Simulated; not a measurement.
# Mo2P4, PBE: a self-consistent calculation at fixed positions

Program: an electronic-structure code (development build), plane waves with its own PAW datasets. The cell is a known structure type with other elements put in, then strained and with its atoms displaced. It was generated, and needn't be a real material.

## Input

Lengths are in Å, energies in eV and positions fractional. Keys for the starting density, mixing and convergence are left out.

```yaml
crystal:
  lattice:
    - [-0.006242, 3.127989, -0.007402]
    - [4.26799, -1.572569, 0.003033]
    - [-0.708225, 1.580504, -6.351381]
  atoms:
    - { symbol: Mo, position: [0.844539, 0.373874, 0.702323] }
    - { symbol: Mo, position: [0.150759, 0.597442, 0.30004] }
    - { symbol: P, position: [0.175397, 0.258999, 0.968579] }
    - { symbol: P, position: [0.873582, 0.736611, 0.035038] }
    - { symbol: P, position: [0.589979, 0.807762, 0.616419] }
    - { symbol: P, position: [0.395401, 0.207096, 0.398428] }
kpoints:
  mp_grid: { grid: [6, 4, 3], shift: [0.5, 0.5, 0.5] }
magnetization:
  spin_polarized: false
scf:
  occupations: { method: fermi_dirac, width: 0.0984 }
  lower_state_search: "off"
hamiltonian:
  pseudopotentials: { kind: paw }
  xc: pbe
basis:
  ecutwfc: 420
```

## Result

- Free energy: -12937.4418 eV per cell, -2156.2403 eV per atom (its zero depends on the PAW datasets)
- Energy extrapolated to zero smearing: -12937.4112 eV per cell
- Valence electrons: 48
- k-points at the start of the run: 36
- Spin: not polarised

Electrons near each atom are the smooth valence density's integral over a sphere (radii in Å: Mo 1.40, P 1.39). The spheres may overlap, only waves up to 11 Å⁻¹ are summed, and the values aren't ionic charges.

| Atom | Electrons |
|---|---|
| Mo 1 | 13.22 |
| Mo 2 | 13.18 |
| P 3 | 5.03 |
| P 4 | 4.94 |
| P 5 | 4.85 |
| P 6 | 4.97 |

Long-wave Fourier components of the smooth valence density, as its integral over the cell times exp(-iG·r), in electrons:

| h k l | d, Å | Re | Im |
|---|---|---|---|
| 0 0 1 | 6.348 | -5.70 | 0.24 |
| 0 1 0 | 4.239 | -14.1 | -1.52 |
| 0 1 -1 | 3.720 | -6.76 | -0.74 |
| 0 1 1 | 3.358 | 11.5 | 1.56 |
| 0 0 2 | 3.174 | -9.12 | 0.05 |
| 1 -1 1 | 2.889 | 7.28 | -1.14 |
| 1 0 0 | 2.877 | 7.73 | -0.28 |
| 1 -1 0 | 2.836 | -10.8 | 0.76 |
| 1 0 1 | 2.835 | -10.9 | -0.48 |
| 0 1 -2 | 2.687 | 9.92 | 1.28 |
| 1 -1 2 | 2.463 | 10.8 | -0.86 |
| 1 0 -1 | 2.449 | 10.2 | 0.24 |
| 0 1 2 | 2.416 | 5.53 | -0.03 |
| 1 0 2 | 2.373 | 2.17 | -0.33 |

This state isn't known to be the ground state.
